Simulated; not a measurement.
# Pd10In6, PBE: a self-consistent calculation at fixed positions

Program: an electronic-structure code (development build), plane waves with its own PAW datasets. The cell is strained, with displaced atoms. It was generated, and needn't be a real material.

## Input

Lengths are in Å, energies in eV and positions fractional. Keys for the starting density, mixing and convergence are left out.

```yaml
crystal:
  lattice:
    - [11.217628, -0.004539, 0.084689]
    - [-0.002306, 5.663797, 0.012857]
    - [0.032577, 0.009732, 4.290842]
  atoms:
    - { symbol: Pd, position: [0.263595, 0.0918, 0.989476] }
    - { symbol: Pd, position: [0.776978, 0.904742, 0.965629] }
    - { symbol: Pd, position: [0.709182, 0.399204, 0.997757] }
    - { symbol: Pd, position: [0.250562, 0.584526, 0.985532] }
    - { symbol: In, position: [0.149376, 0.330846, 0.457831] }
    - { symbol: In, position: [0.866788, 0.661874, 0.521124] }
    - { symbol: In, position: [0.658628, 0.154347, 0.437963] }
    - { symbol: In, position: [0.317105, 0.830607, 0.51717] }
    - { symbol: Pd, position: [0.007773, 0.54454, 0.988961] }
    - { symbol: Pd, position: [0.512325, 0.003289, 0.010102] }
    - { symbol: Pd, position: [0.381436, 0.31529, 0.551996] }
    - { symbol: Pd, position: [0.610854, 0.727809, 0.478373] }
    - { symbol: Pd, position: [0.880688, 0.183446, 0.468722] }
    - { symbol: Pd, position: [0.125551, 0.844855, 0.521558] }
    - { symbol: In, position: [0.990103, 0.001271, 0.98496] }
    - { symbol: In, position: [0.50838, 0.512775, 0.999691] }
kpoints:
  mp_grid: { grid: [2, 3, 4], shift: [0.5, 0.5, 0.0] }
magnetization:
  spin_polarized: false
scf:
  occupations: { method: fermi_dirac }
  lower_state_search: "off"
hamiltonian:
  pseudopotentials: { kind: paw }
  xc: pbe
basis:
  ecutwfc: 420
```

## Result

- Free energy: -103318.9669 eV per cell, -6457.4354 eV per atom (its zero depends on the PAW datasets)
- Energy extrapolated to zero smearing: -103318.8717 eV per cell
- Valence electrons: 258
- k-points at the start of the run: 12
- Spin: not polarised

Electrons near each atom are the smooth valence density's integral over a sphere (radii in Å: Pd 1.40, In 1.40). The spheres may overlap, only waves up to 11 Å⁻¹ are summed, and the values aren't ionic charges.

| Atom | Electrons |
|---|---|
| Pd 1 | 17.42 |
| Pd 2 | 17.44 |
| Pd 3 | 17.49 |
| Pd 4 | 17.42 |
| In 5 | 11.57 |
| In 6 | 11.59 |
| In 7 | 11.86 |
| In 8 | 12.01 |
| Pd 9 | 17.32 |
| Pd 10 | 17.26 |
| Pd 11 | 17.34 |
| Pd 12 | 17.36 |
| Pd 13 | 17.40 |
| Pd 14 | 17.68 |
| In 15 | 11.74 |
| In 16 | 11.75 |

Long-wave Fourier components of the smooth valence density, as its integral over the cell times exp(-iG·r), in electrons:

| h k l | d, Å | Re | Im |
|---|---|---|---|
| 1 0 0 | 11.217 | -0.35 | -1.65 |
| 0 1 0 | 5.664 | 7.81 | 3.85 |
| 2 0 0 | 5.608 | -18.1 | -4.66 |
| 1 -1 0 | 5.058 | -0.96 | -2.73 |
| 1 1 0 | 5.054 | 0.60 | 11.2 |
| 0 0 1 | 4.290 | 11.6 | 4.49 |
| 1 0 1 | 4.028 | 2.64 | 4.30 |
| 1 0 -1 | 3.987 | -12.5 | 1.32 |
| 2 -1 0 | 3.987 | -20.9 | 0.51 |
| 2 1 0 | 3.983 | 13.2 | 8.96 |
| 3 0 0 | 3.739 | 5.08 | 18.0 |
| 2 0 1 | 3.433 | -7.82 | -4.85 |
| 0 1 1 | 3.428 | -11.9 | 0.10 |
| 0 1 -1 | 3.413 | 0.80 | 2.85 |

This state isn't known to be the ground state.
